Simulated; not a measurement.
# In4Ni2S8, r2SCAN: a self-consistent calculation at fixed positions

Program: an electronic-structure code (development build), plane waves with its own PAW datasets. The cell is strained, with displaced atoms. It was generated, and needn't be a real material.

## Input

Lengths are in Å, energies in eV and positions fractional. Keys for the starting density, mixing and convergence are left out.

```yaml
crystal:
  lattice:
    - [-0.022532, 5.138246, 5.111303]
    - [5.115664, -0.020725, 5.109497]
    - [5.119779, 5.140555, -0.024841]
  atoms:
    - { symbol: In, position: [0.618193, 0.627246, 0.625649] }
    - { symbol: In, position: [0.129903, 0.626863, 0.617725] }
    - { symbol: In, position: [0.62589, 0.624733, 0.12962] }
    - { symbol: In, position: [0.621188, 0.126527, 0.628437] }
    - { symbol: Ni, position: [0.001705, 0.006805, 0.996472] }
    - { symbol: Ni, position: [0.253077, 0.253247, 0.245929] }
    - { symbol: S, position: [0.388973, 0.384243, 0.378634] }
    - { symbol: S, position: [0.404369, 0.85897, 0.864231] }
    - { symbol: S, position: [0.39191, 0.38441, 0.838313] }
    - { symbol: S, position: [0.864243, 0.397626, 0.863313] }
    - { symbol: S, position: [0.846558, 0.38825, 0.384859] }
    - { symbol: S, position: [0.865268, 0.868627, 0.863131] }
    - { symbol: S, position: [0.385829, 0.849166, 0.380293] }
    - { symbol: S, position: [0.8591, 0.873049, 0.404278] }
kpoints:
  mp_grid: { grid: [3, 3, 3], shift: [0.5, 0.5, 0.0] }
magnetization:
  spin_polarized: false
scf:
  occupations: { method: fermi_dirac }
  lower_state_search: "off"
hamiltonian:
  pseudopotentials: { kind: paw }
  xc: r2scan
basis:
  ecutwfc: 500
```

## Result

- Free energy: -41389.2402 eV per cell, -2956.3743 eV per atom (its zero depends on the PAW datasets)
- Energy extrapolated to zero smearing: -41389.0041 eV per cell
- Valence electrons: 136
- k-points at the start of the run: 14
- Spin: not polarised

Electrons near each atom are the smooth valence density's integral over a sphere (radii in Å: In 1.40, Ni 1.38, S 1.32). The spheres may overlap, only waves up to 11 Å⁻¹ are summed, and the values aren't ionic charges.

| Atom | Electrons |
|---|---|
| In 1 | 11.81 |
| In 2 | 11.71 |
| In 3 | 11.75 |
| In 4 | 11.78 |
| Ni 5 | 17.33 |
| Ni 6 | 17.30 |
| S 7 | 5.53 |
| S 8 | 5.52 |
| S 9 | 5.57 |
| S 10 | 5.48 |
| S 11 | 5.52 |
| S 12 | 5.50 |
| S 13 | 5.55 |
| S 14 | 5.50 |

Long-wave Fourier components of the smooth valence density, as its integral over the cell times exp(-iG·r), in electrons:

| h k l | d, Å | Re | Im |
|---|---|---|---|
| 0 0 1 | 5.940 | -1.52 | 1.43 |
| 1 0 0 | 5.936 | -2.87 | 1.01 |
| 0 1 0 | 5.934 | -1.44 | 0.59 |
| 1 1 1 | 5.902 | -1.18 | -1.00 |
| 1 0 1 | 5.150 | 0.52 | 0.06 |
| 0 1 1 | 5.129 | 0.79 | -0.39 |
| 1 1 0 | 5.123 | 1.12 | -0.33 |
| 1 -1 0 | 3.641 | 29.7 | 1.06 |
| 0 1 -1 | 3.640 | 29.6 | -2.41 |
| 1 0 -1 | 3.634 | 29.8 | -0.07 |
| 1 1 2 | 3.627 | 29.7 | 0.66 |
| 2 1 1 | 3.624 | 29.6 | -1.46 |
| 1 2 1 | 3.615 | 29.4 | -2.19 |
| 1 -1 1 | 3.108 | 24.2 | -23.6 |

This state isn't known to be the ground state.
